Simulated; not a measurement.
# Ni2Te2, revPBE: a self-consistent calculation at fixed positions

Program: an electronic-structure code (development build), plane waves with its own PAW datasets. The cell matches entry 1537872 of the Crystallography Open Database, at 1.026 times its volume per atom.

## Input

Lengths are in Å, energies in eV and positions fractional. Keys for the starting density, mixing and convergence are left out.

```yaml
crystal:
  lattice:
    - [3.99876787, 0.0, 0.0]
    - [-1.99938393, 3.46302982, 0.0]
    - [0.0, 0.0, 5.39793312]
  atoms:
    - { symbol: Ni, position: [0.0, 0.0, 0.0], spin: 2, spin_axis: [0.99553, -0.09239, -0.01972] }
    - { symbol: Ni, position: [0.0, 0.0, 0.5], spin: 2, spin_axis: [-0.29474, -0.45693, 0.83925] }
    - { symbol: Te, position: [0.3333, 0.6667, 0.25] }
    - { symbol: Te, position: [0.6666, 0.3333, 0.75] }
kpoints:
  mp_grid: { grid: [5, 5, 4], shift: [0.0, 0.0, 0.0] }
magnetization:
  noncollinear: true
  spin_orbit: false
scf:
  occupations: { method: gaussian, width: 0.186 }
hamiltonian:
  pseudopotentials: { kind: paw }
  xc: revpbe
basis:
  ecutwfc: 420
```

## Result

- Free energy: -25659.7512 eV per cell, -6414.9378 eV per atom (its zero depends on the PAW datasets)
- Energy extrapolated to zero smearing: -25659.7322 eV per cell
- Valence electrons: 68
- k-points at the start of the run: 27
- Spin: spinor wavefunctions, with every site's spin moment under 0.01 μB

Electrons near each atom are the smooth valence density's integral over a sphere (radii in Å: Ni 1.38, Te 1.40). The spheres may overlap, only waves up to 11 Å⁻¹ are summed, and the values aren't ionic charges.

| Atom | Electrons |
|---|---|
| Ni 1 | 17.67 |
| Ni 2 | 17.67 |
| Te 3 | 14.17 |
| Te 4 | 14.17 |

Long-wave Fourier components of the smooth valence density, as its integral over the cell times exp(-iG·r), in electrons:

| h k l | d, Å | Re | Im |
|---|---|---|---|
| 1 -1 0 | 3.463 | 18.5 | 0.00 |
| 1 0 0 | 3.463 | 18.5 | 0.00 |
| 0 1 0 | 3.463 | 18.5 | 0.00 |
| 1 0 1 | 2.915 | -15.8 | 0.00 |
| 1 0 -1 | 2.915 | 15.8 | 0.00 |
| 1 -1 1 | 2.915 | 15.8 | 0.00 |
| 1 -1 -1 | 2.915 | -15.8 | 0.00 |
| 0 1 1 | 2.915 | 15.8 | 0.00 |
| 0 1 -1 | 2.915 | -15.8 | 0.00 |
| 0 0 2 | 2.699 | 8.88 | 0.00 |
| 1 0 2 | 2.129 | 28.5 | 0.00 |
| 1 0 -2 | 2.129 | 28.5 | 0.00 |
| 1 -1 2 | 2.129 | 28.5 | 0.00 |
| 1 -1 -2 | 2.129 | 28.5 | 0.00 |

This state isn't known to be the ground state.
